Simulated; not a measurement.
# Tl4Pb2Zr2S8, r2SCAN: a self-consistent calculation at fixed positions

Program: an electronic-structure code (development build), plane waves with its own PAW datasets. The cell is a known structure type with other elements put in, at an estimated volume. It was generated, and needn't be a real material.

## Input

Lengths are in Å, energies in eV and positions fractional. Keys for the starting density, mixing and convergence are left out.

```yaml
crystal:
  lattice:
    - [0.0, 8.236797, 0.0]
    - [7.745373, -4.118398, 0.0]
    - [2.217021, 0.0, -6.34324]
  atoms:
    - { symbol: Tl, position: [0.62371, 0.49846, 0.76947] }
    - { symbol: Tl, position: [0.12525, 0.50154, 0.73053] }
    - { symbol: Tl, position: [0.37629, 0.50154, 0.23053] }
    - { symbol: Tl, position: [0.87475, 0.49846, 0.26947] }
    - { symbol: Pb, position: [0.62321, 0.0, 0.75] }
    - { symbol: Pb, position: [0.37679, 0.0, 0.25] }
    - { symbol: Zr, position: [0.12089, 0.0, 0.75] }
    - { symbol: Zr, position: [0.87911, 0.0, 0.25] }
    - { symbol: S, position: [0.1977, 0.1916, 0.9972] }
    - { symbol: S, position: [0.0061, 0.8084, 0.5028] }
    - { symbol: S, position: [0.8023, 0.8084, 0.0028] }
    - { symbol: S, position: [0.9939, 0.1916, 0.4972] }
    - { symbol: S, position: [0.4434, 0.2138, 0.5362] }
    - { symbol: S, position: [0.2296, 0.7862, 0.9638] }
    - { symbol: S, position: [0.5566, 0.7862, 0.4638] }
    - { symbol: S, position: [0.7704, 0.2138, 0.0362] }
kpoints:
  mp_grid: { grid: [3, 3, 3], shift: [0.0, 0.5, 0.0] }
magnetization:
  spin_polarized: false
scf:
  occupations: { method: fermi_dirac, width: 0.1094 }
  lower_state_search: "off"
hamiltonian:
  pseudopotentials: { kind: paw }
  xc: r2scan
basis:
  ecutwfc: 500
```

## Result

- Free energy: -85329.5549 eV per cell, -5333.0972 eV per atom (its zero depends on the PAW datasets)
- Energy extrapolated to zero smearing: -85329.5545 eV per cell
- Valence electrons: 152
- k-points at the start of the run: 10
- Spin: not polarised

Electrons near each atom are the smooth valence density's integral over a sphere (radii in Å: Tl 1.40, Pb 1.40, Zr 1.40, S 1.32). The spheres may overlap, only waves up to 11 Å⁻¹ are summed, and the values aren't ionic charges.

| Atom | Electrons |
|---|---|
| Tl 1 | 11.17 |
| Tl 2 | 11.17 |
| Tl 3 | 11.17 |
| Tl 4 | 11.17 |
| Pb 5 | 11.85 |
| Pb 6 | 11.85 |
| Zr 7 | 9.95 |
| Zr 8 | 9.95 |
| S 9 | 5.41 |
| S 10 | 5.41 |
| S 11 | 5.41 |
| S 12 | 5.41 |
| S 13 | 5.34 |
| S 14 | 5.34 |
| S 15 | 5.34 |
| S 16 | 5.34 |

Long-wave Fourier components of the smooth valence density, as its integral over the cell times exp(-iG·r), in electrons:

| h k l | d, Å | Re | Im |
|---|---|---|---|
| 0 1 0 | 7.312 | 11.8 | 0.00 |
| 1 0 0 | 7.177 | 2.65 | 0.00 |
| 1 -1 0 | 7.177 | 2.65 | 0.00 |
| 1 0 1 | 5.188 | 0.13 | 0.00 |
| 1 -1 -1 | 5.188 | -0.13 | 0.00 |
| 1 0 -1 | 4.412 | -0.28 | 0.00 |
| 1 -1 1 | 4.412 | 0.28 | 0.00 |
| 1 1 0 | 4.195 | -1.51 | 0.00 |
| 1 -2 0 | 4.195 | -1.51 | 0.00 |
| 2 -1 0 | 4.118 | -1.89 | 0.00 |
| 1 1 1 | 4.071 | 1.43 | 0.00 |
| 1 -2 -1 | 4.071 | -1.43 | 0.00 |
| 0 2 0 | 3.656 | 41.8 | 0.00 |
| 2 0 0 | 3.588 | 1.25 | 0.00 |

This state isn't known to be the ground state.
